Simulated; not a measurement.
# Mo2Co6, a composed functional: a self-consistent calculation at fixed positions

Program: an electronic-structure code (development build), plane waves with its own PAW datasets. The cell is strained, with displaced atoms. It was generated, and needn't be a real material.

## Input

Lengths are in Å, energies in eV and positions fractional. Keys for the starting density, mixing and convergence are left out.

```yaml
crystal:
  lattice:
    - [5.275826, 0.003954, -0.008917]
    - [-2.634489, 4.563383, 0.010297]
    - [-0.007156, 0.005411, 4.239388]
  atoms:
    - { symbol: Mo, position: [0.333155, 0.669988, 0.251933] }
    - { symbol: Mo, position: [0.675225, 0.341676, 0.757973] }
    - { symbol: Co, position: [0.845109, 0.67952, 0.248192] }
    - { symbol: Co, position: [0.16353, 0.837815, 0.748623] }
    - { symbol: Co, position: [0.33046, 0.156167, 0.240335] }
    - { symbol: Co, position: [0.164215, 0.34224, 0.769678] }
    - { symbol: Co, position: [0.834993, 0.161651, 0.244269] }
    - { symbol: Co, position: [0.669085, 0.823618, 0.736435] }
kpoints:
  mp_grid: { grid: [4, 4, 4], shift: [0.5, 0.5, 0.0] }
magnetization:
  spin_polarized: false
scf:
  occupations: { method: fermi_dirac }
  lower_state_search: "off"
hamiltonian:
  pseudopotentials: { kind: paw }
  xc: { exchange: r2scan, correlation: pbesol }
basis:
  ecutwfc: 500
```

## Result

- Free energy: -40761.2115 eV per cell, -5095.1514 eV per atom (its zero depends on the PAW datasets)
- Energy extrapolated to zero smearing: -40761.0598 eV per cell
- Valence electrons: 130
- k-points at the start of the run: 32
- Spin: not polarised

Electrons near each atom are the smooth valence density's integral over a sphere (radii in Å: Mo 1.40, Co 1.39). The spheres may overlap, only waves up to 11 Å⁻¹ are summed, and the values aren't ionic charges.

| Atom | Electrons |
|---|---|
| Mo 1 | 12.68 |
| Mo 2 | 12.66 |
| Co 3 | 16.94 |
| Co 4 | 16.95 |
| Co 5 | 16.91 |
| Co 6 | 16.93 |
| Co 7 | 16.91 |
| Co 8 | 16.94 |

Long-wave Fourier components of the smooth valence density, as its integral over the cell times exp(-iG·r), in electrons:

| h k l | d, Å | Re | Im |
|---|---|---|---|
| 1 0 0 | 4.571 | 6.66 | -0.15 |
| 0 1 0 | 4.565 | 5.07 | 2.36 |
| 1 -1 0 | 4.565 | 4.64 | -0.55 |
| 0 0 1 | 4.239 | 2.39 | -0.14 |
| 1 -1 -1 | 3.113 | 8.29 | -0.87 |
| 1 0 -1 | 3.111 | -6.18 | -1.74 |
| 0 1 1 | 3.111 | -9.09 | -7.21 |
| 1 0 1 | 3.106 | 8.38 | -2.17 |
| 0 1 -1 | 3.103 | 7.15 | -0.30 |
| 1 -1 1 | 3.100 | -7.92 | 0.43 |
| 1 1 0 | 2.638 | -10.1 | 0.06 |
| 2 -1 0 | 2.638 | -10.3 | 1.27 |
| 1 -2 0 | 2.635 | -10.3 | -4.88 |
| 2 0 0 | 2.285 | -36.1 | 0.71 |

This state isn't known to be the ground state.
